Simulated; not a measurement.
# SeF4, PBE: a self-consistent calculation at fixed positions

Program: an electronic-structure code (development build), plane waves with its own PAW datasets. The system is an isolated atom, molecule or cluster in a periodic box.

## Input

Lengths are in Å, energies in eV and positions fractional. Keys for the starting density, mixing and convergence are left out.

```yaml
crystal:
  lattice:
    - [13.457543, 0.0, 0.0]
    - [0.0, 13.620914, 0.0]
    - [0.0, 0.0, 13.471047]
  atoms:
    - { symbol: Se, position: [0.480709931, 0.512175596, 0.529105599] }
    - { symbol: F, position: [0.416128023, 0.589954847, 0.585393053] }
    - { symbol: F, position: [0.415022998, 0.410045153, 0.524849855] }
    - { symbol: F, position: [0.584977002, 0.492779029, 0.582255113] }
    - { symbol: F, position: [0.503211045, 0.554206926, 0.414606947] }
kpoints:
  mp_grid: { grid: [1, 1, 1], shift: [0.0, 0.0, 0.0] }
magnetization:
  spin_polarized: false
scf:
  occupations: { method: fermi_dirac, width: 0.0581 }
  lower_state_search: "off"
hamiltonian:
  pseudopotentials: { kind: paw }
  xc: pbe
basis:
  ecutwfc: 420
```

## Result

- Free energy: -8695.0494 eV per cell, -1739.0099 eV per atom (its zero depends on the PAW datasets)
- Energy extrapolated to zero smearing: -8695.0494 eV per cell
- Valence electrons: 44
- k-points at the start of the run: 1
- Spin: not polarised

Electrons near each atom are the smooth valence density's integral over a sphere (radii in Å: Se 1.40, F 0.96). The spheres may overlap, only waves up to 11 Å⁻¹ are summed, and the values aren't ionic charges.

| Atom | Electrons |
|---|---|
| Se 1 | 19.14 |
| F 2 | 6.91 |
| F 3 | 6.82 |
| F 4 | 6.88 |
| F 5 | 6.80 |

Long-wave Fourier components of the smooth valence density, as its integral over the cell times exp(-iG·r), in electrons:

| h k l | d, Å | Re | Im |
|---|---|---|---|
| 0 1 0 | 13.621 | -40.6 | 3.16 |
| 0 0 1 | 13.471 | -40.0 | 7.26 |
| 1 0 0 | 13.457 | -40.2 | -5.21 |
| 0 1 1 | 9.578 | 36.7 | -8.92 |
| 0 1 -1 | 9.578 | 37.0 | 4.29 |
| 1 1 0 | 9.573 | 37.4 | 0.87 |
| 1 -1 0 | 9.573 | 37.0 | 7.19 |
| 1 0 1 | 9.521 | 37.5 | -0.95 |
| 1 0 -1 | 9.521 | 35.6 | 11.0 |
| 1 1 1 | 7.803 | -34.4 | 4.68 |
| 1 1 -1 | 7.803 | -33.2 | -7.83 |
| 1 -1 1 | 7.803 | -34.5 | -1.66 |
| 1 -1 -1 | 7.803 | -33.3 | -11.0 |
| 0 2 0 | 6.811 | 31.6 | -5.76 |

This state isn't known to be the ground state.
